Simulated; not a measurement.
# NaF2, a composed functional: a self-consistent calculation at fixed positions

Program: an electronic-structure code (development build), plane waves with its own PAW datasets. The system is an isolated atom, molecule or cluster in a periodic box.

## Input

Lengths are in Å, energies in eV and positions fractional. Keys for the starting density, mixing and convergence are left out.

```yaml
crystal:
  lattice:
    - [10.235831, 0.0, 0.0]
    - [0.0, 10.940679, 0.0]
    - [0.0, 0.0, 11.983212]
  atoms:
    - { symbol: Na, position: [0.446574539, 0.417804185, 0.521721886] }
    - { symbol: F, position: [0.553425461, 0.486996023, 0.381455447] }
    - { symbol: F, position: [0.486069595, 0.582195815, 0.618544553] }
kpoints:
  mp_grid: { grid: [1, 1, 1], shift: [0.0, 0.0, 0.0] }
magnetization:
  spin_polarized: false
scf:
  occupations: { method: fermi_dirac }
  lower_state_search: "off"
hamiltonian:
  pseudopotentials: { kind: paw }
  xc: { exchange: { rpbe: 0.67, pbe: 0.33 }, correlation: lyp }
basis:
  ecutwfc: 420
```

## Result

- Free energy: -3108.5795 eV per cell, -1036.1932 eV per atom (its zero depends on the PAW datasets)
- Energy extrapolated to zero smearing: -3108.4331 eV per cell
- Valence electrons: 23
- k-points at the start of the run: 1
- Spin: not polarised

Electrons near each atom are the smooth valence density's integral over a sphere (radii in Å: Na 1.40, F 0.96). The spheres may overlap, only waves up to 11 Å⁻¹ are summed, and the values aren't ionic charges.

| Atom | Electrons |
|---|---|
| Na 1 | 8.28 |
| F 2 | 6.46 |
| F 3 | 6.45 |

Long-wave Fourier components of the smooth valence density, as its integral over the cell times exp(-iG·r), in electrons:

| h k l | d, Å | Re | Im |
|---|---|---|---|
| 0 0 1 | 11.983 | -18.7 | 1.09 |
| 0 1 0 | 10.941 | -20.5 | -0.99 |
| 1 0 0 | 10.236 | -21.5 | -0.90 |
| 0 1 1 | 8.080 | 14.3 | 1.40 |
| 0 1 -1 | 8.080 | 18.8 | 2.07 |
| 1 0 1 | 7.783 | 19.8 | 0.06 |
| 1 0 -1 | 7.783 | 15.1 | 2.58 |
| 1 1 0 | 7.475 | 18.4 | 1.27 |
| 1 -1 0 | 7.475 | 20.0 | -0.28 |
| 1 1 1 | 6.342 | -14.6 | -2.01 |
| 1 1 -1 | 6.342 | -14.6 | -2.87 |
| 1 -1 1 | 6.342 | -20.7 | 1.19 |
| 1 -1 -1 | 6.342 | -12.0 | -0.05 |
| 0 0 2 | 5.992 | 8.57 | -2.07 |

This state isn't known to be the ground state.
